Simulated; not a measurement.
# MnP, PBE: a self-consistent calculation at fixed positions

Program: an electronic-structure code (development build), plane waves with its own PAW datasets. The cell is a known structure type with other elements put in, then strained and with its atoms displaced. It was generated, and needn't be a real material.

## Input

Lengths are in Å, energies in eV and positions fractional. Keys for the starting density, mixing and convergence are left out.

```yaml
crystal:
  lattice:
    - [0.000453, 2.716478, 2.723058]
    - [2.724672, -0.001623, 2.725135]
    - [2.724773, 2.718656, -0.001725]
  atoms:
    - { symbol: Mn, position: [0.969997, 0.990917, 0.019107] }
    - { symbol: P, position: [0.25963, 0.229716, 0.244317] }
kpoints:
  mp_grid: { grid: [6, 6, 6], shift: [0.5, 0.5, 0.0] }
magnetization:
  spin_polarized: false
scf:
  occupations: { method: fermi_dirac }
  lower_state_search: "off"
hamiltonian:
  pseudopotentials: { kind: paw }
  xc: pbe
basis:
  ecutwfc: 420
```

## Result

- Free energy: -4653.7682 eV per cell, -2326.8841 eV per atom (its zero depends on the PAW datasets)
- Energy extrapolated to zero smearing: -4653.7019 eV per cell
- Valence electrons: 20
- k-points at the start of the run: 108
- Spin: not polarised

Electrons near each atom are the smooth valence density's integral over a sphere (radii in Å: Mn 1.40, P 1.39). The spheres may overlap, only waves up to 11 Å⁻¹ are summed, and the values aren't ionic charges.

| Atom | Electrons |
|---|---|
| Mn 1 | 14.50 |
| P 2 | 4.63 |

Long-wave Fourier components of the smooth valence density, as the integral over the cell of the density times exp(-iG·r), in electrons:

| h k l | d, Å | Re | Im |
|---|---|---|---|
| 0 0 1 | 3.145 | 10.6 | -3.24 |
| 0 1 0 | 3.145 | 10.9 | -1.33 |
| 1 1 1 | 3.143 | 10.3 | 3.27 |
| 1 0 0 | 3.142 | 10.3 | 0.07 |
| 1 1 0 | 2.725 | 8.09 | 2.30 |
| 0 1 1 | 2.724 | 8.38 | -0.86 |
| 1 0 1 | 2.718 | 8.35 | 0.71 |
| 1 2 1 | 1.927 | 7.33 | 1.37 |
| 1 0 -1 | 1.927 | 7.07 | 2.16 |
| 0 1 -1 | 1.926 | 7.36 | 1.30 |
| 1 1 2 | 1.925 | 7.46 | 0.07 |
| 1 -1 0 | 1.924 | 7.32 | 0.90 |
| 2 1 1 | 1.923 | 7.02 | 2.22 |
| 1 2 0 | 1.643 | 5.71 | 1.65 |

This state isn't known to be the ground state. Spin polarisation was switched off, and a magnetic state may lie much lower.
